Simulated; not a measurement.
# PtCs2Cl6, a composed functional: a self-consistent calculation at fixed positions

Program: an electronic-structure code (development build), plane waves with its own PAW datasets. The cell is strained, with displaced atoms. It was generated, and needn't be a real material.

## Input

Lengths are in Å, energies in eV and positions fractional. Keys for the starting density, mixing and convergence are left out.

```yaml
crystal:
  lattice:
    - [-0.009268, 5.060917, 4.9973]
    - [5.046681, -0.041628, 5.02966]
    - [5.055342, 5.101938, -0.050289]
  atoms:
    - { symbol: Pt, position: [0.999143, 0.992311, 0.995276] }
    - { symbol: Cs, position: [0.234734, 0.258187, 0.255623] }
    - { symbol: Cs, position: [0.740844, 0.746908, 0.766486] }
    - { symbol: Cl, position: [0.764558, 0.240649, 0.233425] }
    - { symbol: Cl, position: [0.220773, 0.77097, 0.237936] }
    - { symbol: Cl, position: [0.223622, 0.777081, 0.775948] }
    - { symbol: Cl, position: [0.772555, 0.237067, 0.761527] }
    - { symbol: Cl, position: [0.23743, 0.228306, 0.77015] }
    - { symbol: Cl, position: [0.767124, 0.766958, 0.2215] }
kpoints:
  mp_grid: { grid: [3, 3, 3], shift: [0.0, 0.5, 0.0] }
magnetization:
  spin_polarized: false
scf:
  occupations: { method: fermi_dirac, width: 0.0484 }
  lower_state_search: "off"
hamiltonian:
  pseudopotentials: { kind: paw }
  xc: { exchange: r2scan, correlation: pbesol }
basis:
  ecutwfc: 500
```

## Result

- Free energy: -30475.2839 eV per cell, -3386.1427 eV per atom (its zero depends on the PAW datasets)
- Energy extrapolated to zero smearing: -30475.2839 eV per cell
- Valence electrons: 78
- k-points at the start of the run: 14
- Spin: not polarised

Electrons near each atom are the smooth valence density's integral over a sphere (radii in Å: Pt 1.40, Cs 1.40, Cl 1.28). The spheres may overlap, only waves up to 11 Å⁻¹ are summed, and the values aren't ionic charges.

| Atom | Electrons |
|---|---|
| Pt 1 | 17.10 |
| Cs 2 | 6.70 |
| Cs 3 | 6.70 |
| Cl 4 | 6.22 |
| Cl 5 | 6.24 |
| Cl 6 | 6.36 |
| Cl 7 | 6.25 |
| Cl 8 | 6.24 |
| Cl 9 | 6.28 |

Long-wave Fourier components of the smooth valence density, as the integral over the cell of the density times exp(-iG·r), in electrons:

| h k l | d, Å | Re | Im |
|---|---|---|---|
| 0 0 1 | 5.887 | 20.1 | 0.39 |
| 0 1 0 | 5.874 | 18.9 | 0.59 |
| 1 0 0 | 5.824 | 20.1 | 0.21 |
| 1 1 1 | 5.810 | 18.7 | 1.15 |
| 1 0 1 | 5.102 | 14.2 | 0.40 |
| 0 1 1 | 5.056 | 14.2 | 3.26 |
| 1 1 0 | 5.038 | 14.1 | -0.17 |
| 0 1 -1 | 3.614 | 12.1 | 0.77 |
| 1 -1 0 | 3.591 | 12.1 | -1.21 |
| 1 1 2 | 3.591 | 11.9 | 1.88 |
| 1 0 -1 | 3.575 | 12.0 | 0.81 |
| 1 2 1 | 3.562 | 11.8 | 1.71 |
| 2 1 1 | 3.556 | 11.9 | 1.28 |
| 1 0 2 | 3.085 | 10.7 | 0.72 |

This state isn't known to be the ground state.
